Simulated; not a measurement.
# Ni4Ru4Se4, PBE: a self-consistent calculation at fixed positions

Program: an electronic-structure code (development build), plane waves with its own PAW datasets. The cell is a known structure type with other elements put in, then strained and with its atoms displaced. It was generated, and needn't be a real material.

## Input

Lengths are in Å, energies in eV and positions fractional. Keys for the starting density, mixing and convergence are left out.

```yaml
crystal:
  lattice:
    - [5.630655, -0.086822, 0.054003]
    - [-0.086822, 5.764447, -0.047603]
    - [0.054003, -0.047603, 5.757744]
  atoms:
    - { symbol: Ni, position: [0.974831, 0.993705, 0.997822], spin: 2.0 }
    - { symbol: Ni, position: [0.48238, 0.02745, 0.504787], spin: 2.0 }
    - { symbol: Ni, position: [0.498778, 0.457189, 0.02819], spin: 2.0 }
    - { symbol: Ni, position: [0.011113, 0.499661, 0.496143], spin: 2.0 }
    - { symbol: Ru, position: [0.62835, 0.619527, 0.58954], spin: 2.0 }
    - { symbol: Ru, position: [0.91099, 0.402579, 0.106757], spin: 2.0 }
    - { symbol: Ru, position: [0.154575, 0.861645, 0.355398], spin: 2.0 }
    - { symbol: Ru, position: [0.392674, 0.105042, 0.904668], spin: 2.0 }
    - { symbol: Se, position: [0.381717, 0.351492, 0.368082], spin: 0.0 }
    - { symbol: Se, position: [0.082285, 0.644429, 0.890113], spin: 0.0 }
    - { symbol: Se, position: [0.892847, 0.076098, 0.610088], spin: 0.0 }
    - { symbol: Se, position: [0.609692, 0.902451, 0.130984], spin: 0.0 }
kpoints:
  mp_grid: { grid: [3, 3, 3], shift: [0.5, 0.0, 0.0] }
magnetization:
  spin_polarized: true
scf:
  occupations: { method: fermi_dirac }
hamiltonian:
  pseudopotentials: { kind: paw }
  xc: pbe
basis:
  ecutwfc: 420
```

## Result

- Free energy: -68742.2498 eV per cell, -5728.5208 eV per atom (its zero depends on the PAW datasets)
- Energy extrapolated to zero smearing: -68742.0107 eV per cell
- Valence electrons: 200
- k-points at the start of the run: 14
- Spin: collinear
- Total spin moment of the cell: about 0.0 μB

Electrons near each atom are the smooth valence density's integral over a sphere (radii in Å: Ni 1.38, Ru 1.40, Se 1.40). The spheres may overlap, only waves up to 11 Å⁻¹ are summed, and the values aren't ionic charges. The spin moments are the program's own, from other spheres that don't overlap.

| Atom | Electrons | Spin moment, μB |
|---|---|---|
| Ni 1 | 18.31 | 0.00 |
| Ni 2 | 18.43 | 0.00 |
| Ni 3 | 18.11 | 0.00 |
| Ni 4 | 18.07 | 0.00 |
| Ru 5 | 14.99 | 0.01 |
| Ru 6 | 15.42 | 0.00 |
| Ru 7 | 15.22 | 0.00 |
| Ru 8 | 15.41 | 0.00 |
| Se 9 | 15.56 | 0.00 |
| Se 10 | 15.65 | 0.00 |
| Se 11 | 15.15 | 0.00 |
| Se 12 | 15.49 | 0.00 |

Long-wave Fourier components of the smooth valence density, as its integral over the cell times exp(-iG·r), in electrons:

| h k l | d, Å | Re | Im |
|---|---|---|---|
| 0 1 0 | 5.762 | 5.76 | -1.63 |
| 0 0 1 | 5.756 | 1.86 | -9.65 |
| 1 0 0 | 5.628 | 1.06 | -1.92 |
| 0 1 -1 | 4.106 | 3.99 | -5.27 |
| 1 -1 0 | 4.088 | -3.45 | -12.1 |
| 1 0 1 | 4.062 | -2.15 | 11.1 |
| 0 1 1 | 4.040 | -1.45 | 3.72 |
| 1 0 -1 | 3.987 | 9.25 | -5.08 |
| 1 1 0 | 3.967 | -8.65 | 13.2 |
| 1 -1 1 | 3.373 | 16.9 | -2.03 |
| 1 -1 -1 | 3.295 | 16.1 | -3.33 |
| 1 1 1 | 3.269 | 20.2 | 8.19 |
| 1 1 -1 | 3.263 | 20.4 | 4.78 |
| 0 2 0 | 2.881 | 59.4 | 4.26 |

This state isn't known to be the ground state.
